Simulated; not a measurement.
# F12Ag2Au2, RPBE: a self-consistent calculation at fixed positions

Program: an electronic-structure code (development build), plane waves with its own PAW datasets. The cell is a known structure type with other elements put in, then strained and with its atoms displaced. It was generated, and needn't be a real material.

## Input

Lengths are in Å, energies in eV and positions fractional. Keys for the starting density, mixing and convergence are left out.

```yaml
crystal:
  lattice:
    - [2.377811, 4.348008, 0.033991]
    - [-5.182803, 0.12727, 0.015334]
    - [-2.335297, -1.141856, 9.774838]
  atoms:
    - { symbol: F, position: [0.345336, 0.944778, 0.125332] }
    - { symbol: F, position: [0.634533, 0.058107, 0.870277] }
    - { symbol: F, position: [0.054455, 0.502458, 0.369736] }
    - { symbol: F, position: [0.981567, 0.526658, 0.636344] }
    - { symbol: Ag, position: [0.49941, 0.50845, 0.500421] }
    - { symbol: F, position: [0.74663, 0.865596, 0.372064] }
    - { symbol: F, position: [0.243833, 0.104836, 0.634842] }
    - { symbol: Ag, position: [0.006959, 0.998109, 0.001527] }
    - { symbol: F, position: [0.415872, 0.172037, 0.365057] }
    - { symbol: F, position: [0.573917, 0.826503, 0.627026] }
    - { symbol: F, position: [0.9964, 0.268431, 0.131247] }
    - { symbol: F, position: [0.017239, 0.738852, 0.871814] }
    - { symbol: F, position: [0.650159, 0.52636, 0.137885] }
    - { symbol: F, position: [0.348362, 0.446566, 0.86524] }
    - { symbol: Au, position: [0.723063, 0.242031, 0.252064] }
    - { symbol: Au, position: [0.31233, 0.771047, 0.759669] }
kpoints:
  mp_grid: { grid: [4, 4, 2], shift: [0.0, 0.5, 0.5] }
magnetization:
  spin_polarized: false
scf:
  occupations: { method: fermi_dirac }
  lower_state_search: "off"
hamiltonian:
  pseudopotentials: { kind: paw }
  xc: rpbe
basis:
  ecutwfc: 420
```

## Result

- Free energy: -51231.1304 eV per cell, -3201.9457 eV per atom (its zero depends on the PAW datasets)
- Energy extrapolated to zero smearing: -51231.0714 eV per cell
- Valence electrons: 160
- k-points at the start of the run: 16
- Spin: not polarised

Electrons near each atom are the smooth valence density's integral over a sphere (radii in Å: F 0.96, Ag 1.40, Au 1.40). The spheres may overlap, only waves up to 11 Å⁻¹ are summed, and the values aren't ionic charges.

| Atom | Electrons |
|---|---|
| F 1 | 6.67 |
| F 2 | 6.69 |
| F 3 | 6.67 |
| F 4 | 6.66 |
| Ag 5 | 17.92 |
| F 6 | 6.68 |
| F 7 | 6.67 |
| Ag 8 | 18.06 |
| F 9 | 6.68 |
| F 10 | 6.70 |
| F 11 | 6.70 |
| F 12 | 6.71 |
| F 13 | 6.79 |
| F 14 | 6.74 |
| Au 15 | 18.49 |
| Au 16 | 18.55 |

Long-wave Fourier components of the smooth valence density, as the integral over the cell of the density times exp(-iG·r), in electrons:

| h k l | d, Å | Re | Im |
|---|---|---|---|
| 0 0 1 | 9.779 | 0.94 | -0.09 |
| 0 0 2 | 4.889 | -4.83 | 1.90 |
| 0 1 0 | 4.550 | 3.72 | 1.80 |
| 0 1 1 | 4.401 | -6.65 | 0.14 |
| 1 0 0 | 4.377 | -9.20 | -2.64 |
| 1 -1 -1 | 4.255 | 5.71 | -2.19 |
| 1 -1 0 | 4.183 | -3.92 | 0.18 |
| 1 0 -1 | 4.174 | -3.42 | 1.39 |
| 0 1 -1 | 3.896 | 59.8 | -3.78 |
| 1 0 1 | 3.837 | 55.9 | -4.39 |
| 1 -1 -2 | 3.671 | 56.2 | 0.54 |
| 0 1 2 | 3.630 | -3.59 | 1.82 |
| 1 -1 1 | 3.536 | -7.19 | -3.15 |
| 1 0 -2 | 3.461 | 8.38 | 0.68 |

This state isn't known to be the ground state.
